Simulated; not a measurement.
# Ba3H2I2Mg2Sb2, a composed functional: a self-consistent calculation at fixed positions

Program: an electronic-structure code (development build), plane waves with its own PAW datasets. The cell is a stack of two films. It was generated, and needn't be a real material.

## Input

Lengths are in Å, energies in eV and positions fractional. Keys for the starting density, mixing and convergence are left out.

```yaml
crystal:
  lattice:
    - [8.75798, 0.071588, 0.134006]
    - [0.039648, 4.897691, -0.017095]
    - [0.143089, -0.032959, 9.473919]
  atoms:
    - { symbol: Ba, position: [0.824867, 0.170064, 0.28624] }
    - { symbol: Ba, position: [0.283273, 0.560743, 0.35605] }
    - { symbol: H, position: [0.982094, 0.654975, 0.193543] }
    - { symbol: H, position: [0.148024, 0.219223, 0.429113] }
    - { symbol: I, position: [0.213817, 0.125221, 0.042697] }
    - { symbol: I, position: [0.623157, 0.677417, 0.111271] }
    - { symbol: Mg, position: [0.808349, 0.777251, 0.904638] }
    - { symbol: Mg, position: [0.594214, 0.765091, 0.614875] }
    - { symbol: Sb, position: [0.500112, 0.781044, 0.875936] }
    - { symbol: Sb, position: [0.953811, 0.772641, 0.602024] }
    - { symbol: Ba, position: [0.162455, 0.207325, 0.726548] }
kpoints:
  mp_grid: { grid: [2, 4, 2], shift: [0.0, 0.5, 0.5] }
magnetization:
  spin_polarized: false
scf:
  occupations: { method: fermi_dirac, width: 0.0516 }
  lower_state_search: "off"
hamiltonian:
  pseudopotentials: { kind: paw }
  xc: { exchange: { slater: 0.44, rpw86: 0.56 }, correlation: vwn5 }
basis:
  ecutwfc: 420
```

## Result

- Free energy: -49692.7393 eV per cell, -4517.5218 eV per atom (its zero depends on the PAW datasets)
- Energy extrapolated to zero smearing: -49692.7360 eV per cell
- Valence electrons: 116
- k-points at the start of the run: 8
- Spin: not polarised

Electrons near each atom are the smooth valence density's integral over a sphere (radii in Å: Ba 1.40, H 0.66, I 1.40, Mg 1.40, Sb 1.40). The spheres may overlap, only waves up to 11 Å⁻¹ are summed, and the values aren't ionic charges.

| Atom | Electrons |
|---|---|
| Ba 1 | 7.30 |
| Ba 2 | 7.35 |
| H 3 | 0.59 |
| H 4 | 0.66 |
| I 5 | 15.16 |
| I 6 | 15.29 |
| Mg 7 | 8.92 |
| Mg 8 | 8.89 |
| Sb 9 | 13.34 |
| Sb 10 | 13.17 |
| Ba 11 | 7.40 |

Long-wave Fourier components of the smooth valence density, as its integral over the cell times exp(-iG·r), in electrons:

| h k l | d, Å | Re | Im |
|---|---|---|---|
| 0 0 1 | 9.470 | 17.8 | 7.56 |
| 1 0 0 | 8.754 | -4.44 | 4.82 |
| 1 0 1 | 6.528 | -17.7 | 0.20 |
| 1 0 -1 | 6.333 | -16.1 | -2.99 |
| 0 1 0 | 4.897 | 8.46 | 33.8 |
| 0 0 2 | 4.735 | 8.55 | -13.5 |
| 2 0 0 | 4.377 | -3.62 | -13.7 |
| 0 1 -1 | 4.363 | 24.2 | -7.45 |
| 0 1 1 | 4.337 | -9.51 | 9.47 |
| 1 1 0 | 4.304 | -23.5 | -24.6 |
| 1 -1 0 | 4.244 | 39.1 | 14.8 |
| 1 0 2 | 4.219 | 4.33 | -10.5 |
| 1 0 -2 | 4.113 | -6.20 | 1.52 |
| 2 0 1 | 4.020 | -13.9 | 7.74 |

This state isn't known to be the ground state.
